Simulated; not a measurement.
# Cr2Fe2O6, PBE +U: a self-consistent calculation at fixed positions

Program: an electronic-structure code (development build), plane waves with its own PAW datasets. The cell is a known structure type with other elements put in, at an estimated volume. It was generated, and needn't be a real material.

## Input

Lengths are in Å, energies in eV and positions fractional. Keys for the starting density, mixing and convergence are left out.

```yaml
crystal:
  lattice:
    - [2.12756765, -1.56858104, -3.90888798]
    - [0.0, 2.64328901, -3.90888798]
    - [3.1052617, 1.56858104, 3.90888798]
  atoms:
    - { symbol: Cr, position: [0.342, 0.342, 0.026], spin: 3.0 }
    - { symbol: Cr, position: [0.658, 0.658, 0.974], spin: 3.0 }
    - { symbol: Fe, position: [0.156, 0.156, 0.468], spin: -4.0 }
    - { symbol: Fe, position: [0.844, 0.844, 0.532], spin: -4.0 }
    - { symbol: O, position: [0.54, 0.97, 0.77] }
    - { symbol: O, position: [0.26, 0.54, 0.77] }
    - { symbol: O, position: [0.97, 0.26, 0.77] }
    - { symbol: O, position: [0.46, 0.03, 0.23] }
    - { symbol: O, position: [0.74, 0.46, 0.23] }
    - { symbol: O, position: [0.03, 0.74, 0.23] }
kpoints:
  mp_grid: { grid: [5, 5, 4], shift: [0.0, 0.0, 0.0] }
magnetization:
  spin_polarized: true
scf:
  occupations: { method: cold, width: 0.2797 }
hamiltonian:
  pseudopotentials: { kind: paw }
  xc: pbe
  hubbard:
    projectors: all-electron-ortho-atomic
    sites: [{ species: Fe, l: d, u_eff: 5.04 }]
    double_counting: amf
basis:
  ecutwfc: 420
```

## Result

- Free energy: -19124.3239 eV per cell, -1912.4324 eV per atom (its zero depends on the PAW datasets)
- Energy extrapolated to zero smearing: -19124.3267 eV per cell
- Valence electrons: 96
- k-points at the start of the run: 51 (the crystal's symmetry wasn't imposed)
- Spin: collinear
- Total spin moment of the cell: about 4.0 μB

Electrons near each atom are the smooth valence density's integral over a sphere (radii in Å: Cr 1.40, Fe 1.40, O 0.95). The spheres may overlap, only waves up to 11 Å⁻¹ are summed, and the values aren't ionic charges. The spin moments are the program's own, from other spheres that don't overlap.

| Atom | Electrons | Spin moment, μB |
|---|---|---|
| Cr 1 | 15.84 | 1.70 |
| Cr 2 | 15.82 | 1.68 |
| Fe 3 | 16.62 | -0.33 |
| Fe 4 | 16.72 | 0.04 |
| O 5 | 5.90 | -0.01 |
| O 6 | 5.90 | -0.04 |
| O 7 | 5.89 | -0.04 |
| O 8 | 5.90 | -0.02 |
| O 9 | 5.91 | 0.01 |
| O 10 | 5.90 | -0.01 |

Long-wave Fourier components of the smooth valence density, as the integral over the cell of the density times exp(-iG·r), in electrons:

| h k l | d, Å | Re | Im |
|---|---|---|---|
| 0 0 1 | 4.468 | 0.03 | 0.01 |
| 1 0 0 | 3.909 | 2.08 | 0.07 |
| 1 1 -1 | 3.909 | 2.10 | -0.04 |
| 0 1 0 | 3.909 | 2.08 | 0.08 |
| 1 0 -1 | 3.489 | -22.9 | -0.06 |
| 1 1 0 | 3.489 | -22.9 | 0.06 |
| 0 1 -1 | 3.489 | -22.9 | -0.13 |
| 1 0 1 | 2.591 | -21.6 | -0.05 |
| 1 1 -2 | 2.591 | -21.6 | 0.06 |
| 0 1 1 | 2.591 | -21.6 | -0.04 |
| 2 1 -1 | 2.359 | 25.0 | 0.02 |
| 1 -1 0 | 2.359 | 25.0 | -0.02 |
| 1 2 -1 | 2.359 | 25.0 | -0.03 |
| 1 0 -2 | 2.241 | -0.84 | 0.04 |

This state isn't known to be the ground state.
